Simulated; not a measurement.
# P2Se7VRb, PBEsol: a self-consistent calculation at fixed positions

Program: an electronic-structure code (development build), plane waves with its own PAW datasets. The cell is a known structure type with other elements put in, at an estimated volume. It was generated, and needn't be a real material.

## Input

Lengths are in Å, energies in eV and positions fractional. Keys for the starting density, mixing and convergence are left out.

```yaml
crystal:
  lattice:
    - [4.519269, 5.000883, 0.0]
    - [4.519269, -5.000883, 0.0]
    - [1.004863, 0.0, -6.999229]
  atoms:
    - { symbol: P, position: [0.9455, 0.6605, 0.5806] }
    - { symbol: P, position: [0.3395, 0.0545, 0.4194] }
    - { symbol: Se, position: [0.6826, 0.6338, 0.7743] }
    - { symbol: Se, position: [0.3662, 0.3174, 0.2257] }
    - { symbol: Se, position: [0.8561, 0.5295, 0.3352] }
    - { symbol: Se, position: [0.4705, 0.1439, 0.6648] }
    - { symbol: Se, position: [0.1842, 0.5564, 0.7199] }
    - { symbol: Se, position: [0.4436, 0.8158, 0.2801] }
    - { symbol: Se, position: [0.0068, 0.9932, 0.5] }
    - { symbol: V, position: [0.4975, 0.5025, 0.5] }
    - { symbol: Rb, position: [0.89532, 0.10468, 0.0] }
kpoints:
  mp_grid: { grid: [3, 3, 3], shift: [0.0, 0.0, 0.5] }
magnetization:
  spin_polarized: false
scf:
  occupations: { method: fermi_dirac, width: 0.0233 }
  lower_state_search: "off"
hamiltonian:
  pseudopotentials: { kind: paw }
  xc: pbesol
basis:
  ecutwfc: 420
```

## Result

- Free energy: -45555.2517 eV per cell, -4141.3865 eV per atom (its zero depends on the PAW datasets)
- Energy extrapolated to zero smearing: -45555.2431 eV per cell
- Valence electrons: 144
- k-points at the start of the run: 10
- Spin: not polarised

Electrons near each atom are the smooth valence density's integral over a sphere (radii in Å: P 1.39, Se 1.40, V 1.40, Rb 1.40). The spheres may overlap, only waves up to 11 Å⁻¹ are summed, and the values aren't ionic charges.

| Atom | Electrons |
|---|---|
| P 1 | 5.43 |
| P 2 | 5.43 |
| Se 3 | 15.16 |
| Se 4 | 15.16 |
| Se 5 | 15.16 |
| Se 6 | 15.16 |
| Se 7 | 15.19 |
| Se 8 | 15.19 |
| Se 9 | 15.17 |
| V 10 | 12.10 |
| Rb 11 | 7.45 |

Long-wave Fourier components of the smooth valence density, as its integral over the cell times exp(-iG·r), in electrons:

| h k l | d, Å | Re | Im |
|---|---|---|---|
| 0 0 1 | 6.999 | -42.3 | 0.00 |
| 0 1 0 | 6.668 | -18.6 | 5.58 |
| 1 0 0 | 6.668 | -18.6 | -5.58 |
| 0 1 1 | 5.106 | -2.50 | -10.6 |
| 1 0 1 | 5.106 | -2.50 | 10.6 |
| 1 -1 0 | 5.001 | 18.9 | -13.9 |
| 0 1 -1 | 4.591 | 7.56 | -0.40 |
| 1 0 -1 | 4.591 | 7.56 | 0.40 |
| 1 1 0 | 4.473 | -7.52 | 0.00 |
| 1 -1 1 | 4.069 | -7.14 | 17.7 |
| 1 -1 -1 | 4.069 | -7.14 | 17.7 |
| 1 1 1 | 4.039 | -22.7 | 0.00 |
| 1 1 -1 | 3.547 | 11.4 | 0.00 |
| 0 0 2 | 3.500 | -28.1 | 0.00 |

This state isn't known to be the ground state.
